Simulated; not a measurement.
# O8Be6Sr2, r2SCAN: a self-consistent calculation at fixed positions

Program: an electronic-structure code (development build), plane waves with its own PAW datasets. The cell is strained, with displaced atoms. It was generated, and needn't be a real material.

## Input

Lengths are in Å, energies in eV and positions fractional. Keys for the starting density, mixing and convergence are left out.

```yaml
crystal:
  lattice:
    - [4.570778, -0.001541, 0.002475]
    - [-2.286724, 3.950004, 0.010439]
    - [0.004808, 0.026197, 8.871441]
  atoms:
    - { symbol: O, position: [0.660272, 0.315327, 0.245279] }
    - { symbol: O, position: [0.322498, 0.675697, 0.758323] }
    - { symbol: Be, position: [0.997354, 0.998628, 0.994976] }
    - { symbol: Be, position: [0.98341, 0.002803, 0.516873] }
    - { symbol: O, position: [0.655371, 0.991084, 0.003903] }
    - { symbol: O, position: [0.34213, 0.366168, 0.489651] }
    - { symbol: O, position: [0.052152, 0.673349, 0.001849] }
    - { symbol: O, position: [0.670737, 0.025549, 0.495938] }
    - { symbol: O, position: [0.351323, 0.322299, 0.00499] }
    - { symbol: O, position: [0.01557, 0.691266, 0.480832] }
    - { symbol: Sr, position: [0.313363, 0.640682, 0.252619] }
    - { symbol: Sr, position: [0.669853, 0.346225, 0.742989] }
    - { symbol: Be, position: [0.322129, 0.625938, 0.578088] }
    - { symbol: Be, position: [0.3444, 0.698707, 0.92832] }
    - { symbol: Be, position: [0.67573, 0.344703, 0.066275] }
    - { symbol: Be, position: [0.653629, 0.326671, 0.436244] }
kpoints:
  mp_grid: { grid: [5, 5, 2], shift: [0.0, 0.0, 0.5] }
magnetization:
  spin_polarized: false
scf:
  occupations: { method: fermi_dirac }
  lower_state_search: "off"
hamiltonian:
  pseudopotentials: { kind: paw }
  xc: r2scan
basis:
  ecutwfc: 500
```

## Result

- Free energy: -12243.3549 eV per cell, -765.2097 eV per atom (its zero depends on the PAW datasets)
- Energy extrapolated to zero smearing: -12243.3549 eV per cell
- Valence electrons: 80
- k-points at the start of the run: 25
- Spin: not polarised

Electrons near each atom are the smooth valence density's integral over a sphere (radii in Å: O 0.95, Be 1.31, Sr 1.40). The spheres may overlap, only waves up to 11 Å⁻¹ are summed, and the values aren't ionic charges.

| Atom | Electrons |
|---|---|
| O 1 | 5.82 |
| O 2 | 5.86 |
| Be 3 | 4.40 |
| Be 4 | 4.61 |
| O 5 | 5.95 |
| O 6 | 5.99 |
| O 7 | 5.97 |
| O 8 | 5.95 |
| O 9 | 5.92 |
| O 10 | 5.88 |
| Sr 11 | 8.11 |
| Sr 12 | 8.08 |
| Be 13 | 4.48 |
| Be 14 | 5.85 |
| Be 15 | 4.82 |
| Be 16 | 4.87 |

Long-wave Fourier components of the smooth valence density, as the integral over the cell of the density times exp(-iG·r), in electrons:

| h k l | d, Å | Re | Im |
|---|---|---|---|
| 0 0 1 | 8.871 | 0.10 | -1.38 |
| 0 0 2 | 4.436 | 13.0 | 1.25 |
| 1 -1 0 | 3.957 | -13.6 | 0.03 |
| 1 0 0 | 3.955 | -11.9 | -2.34 |
| 0 1 0 | 3.949 | -11.7 | -0.11 |
| 1 0 1 | 3.618 | -1.36 | -1.79 |
| 1 -1 -1 | 3.617 | -1.47 | -0.20 |
| 0 1 1 | 3.616 | -0.21 | 1.00 |
| 1 -1 1 | 3.611 | -0.93 | -0.33 |
| 1 0 -1 | 3.607 | -0.52 | -1.27 |
| 0 1 -1 | 3.600 | 1.97 | 0.11 |
| 0 1 2 | 2.958 | 8.26 | 0.04 |
| 1 0 2 | 2.958 | 9.17 | -0.14 |
| 0 0 3 | 2.957 | 0.13 | -3.27 |

This state isn't known to be the ground state.
